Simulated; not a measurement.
# C2BH6, revPBE0: a self-consistent calculation at fixed positions

Program: an electronic-structure code (development build), plane waves with its own PAW datasets. The system is an isolated atom, molecule or cluster in a periodic box.

## Input

Lengths are in Å, energies in eV and positions fractional. Keys for the starting density, mixing and convergence are left out.

```yaml
crystal:
  lattice:
    - [12.520364, 0.0, 0.0]
    - [0.0, 11.067426, 0.0]
    - [0.0, 0.0, 12.375824]
  atoms:
    - { symbol: C, position: [0.446552259, 0.489250716, 0.60652208], spin: 0.0 }
    - { symbol: C, position: [0.446421807, 0.465274027, 0.485357637], spin: 1.0 }
    - { symbol: B, position: [0.551921255, 0.512377486, 0.436216647], spin: 0.0 }
    - { symbol: H, position: [0.367432367, 0.46662045, 0.636538688], spin: 0.0 }
    - { symbol: H, position: [0.472797265, 0.578044512, 0.623707419], spin: 0.0 }
    - { symbol: H, position: [0.503852748, 0.421955488, 0.64510038], spin: 0.0 }
    - { symbol: H, position: [0.377928977, 0.511397556, 0.449199514], spin: 0.0 }
    - { symbol: H, position: [0.632567633, 0.494866193, 0.473758551], spin: 0.0 }
    - { symbol: H, position: [0.553022582, 0.57271651, 0.35489962], spin: 0.0 }
kpoints:
  mp_grid: { grid: [1, 1, 1], shift: [0, 0, 0] }
magnetization:
  spin_polarized: true
scf:
  occupations: { method: gaussian, width: 0.1127 }
hamiltonian:
  pseudopotentials: { kind: paw }
  xc: revpbe0
basis:
  ecutwfc: 420
```

## Result

- Free energy: -754.5403 eV per cell, -83.8378 eV per atom (its zero depends on the PAW datasets)
- Valence electrons: 17
- k-points at the start of the run: 1
- Spin: collinear
- Total spin moment of the cell: about 1.0 μB

Electrons near each atom are the smooth valence density's integral over a sphere (radii in Å: C 1.06, B 1.15, H 0.66). The spheres may overlap, only waves up to 11 Å⁻¹ are summed, and the values aren't ionic charges. The spin moments are the program's own, from other spheres that don't overlap.

| Atom | Electrons | Spin moment, μB |
|---|---|---|
| C 1 | 4.63 | 0.00 |
| C 2 | 4.24 | 0.15 |
| B 3 | 3.41 | 0.01 |
| H 4 | 0.89 | 0.01 |
| H 5 | 0.91 | 0.02 |
| H 6 | 0.82 | 0.01 |
| H 7 | 0.88 | 0.00 |
| H 8 | 0.86 | 0.00 |
| H 9 | 0.79 | 0.01 |

Long-wave Fourier components of the smooth valence density, as its integral over the cell times exp(-iG·r), in electrons:

| h k l | d, Å | Re | Im |
|---|---|---|---|
| 1 0 0 | 12.520 | -14.9 | -2.08 |
| 0 0 1 | 12.376 | -13.9 | 1.81 |
| 0 1 0 | 11.067 | -15.9 | -0.63 |
| 1 0 1 | 8.802 | 14.0 | -0.01 |
| 1 0 -1 | 8.802 | 10.4 | 3.31 |
| 1 1 0 | 8.292 | 13.3 | 2.52 |
| 1 -1 0 | 8.292 | 14.4 | 1.45 |
| 0 1 1 | 8.250 | 13.8 | -1.05 |
| 0 1 -1 | 8.250 | 12.3 | 2.33 |
| 1 1 1 | 6.889 | -13.2 | -0.51 |
| 1 1 -1 | 6.889 | -8.64 | -3.74 |
| 1 -1 1 | 6.889 | -12.9 | 0.48 |
| 1 -1 -1 | 6.889 | -10.8 | -2.49 |
| 2 0 0 | 6.260 | 9.80 | 3.46 |

This state isn't known to be the ground state.
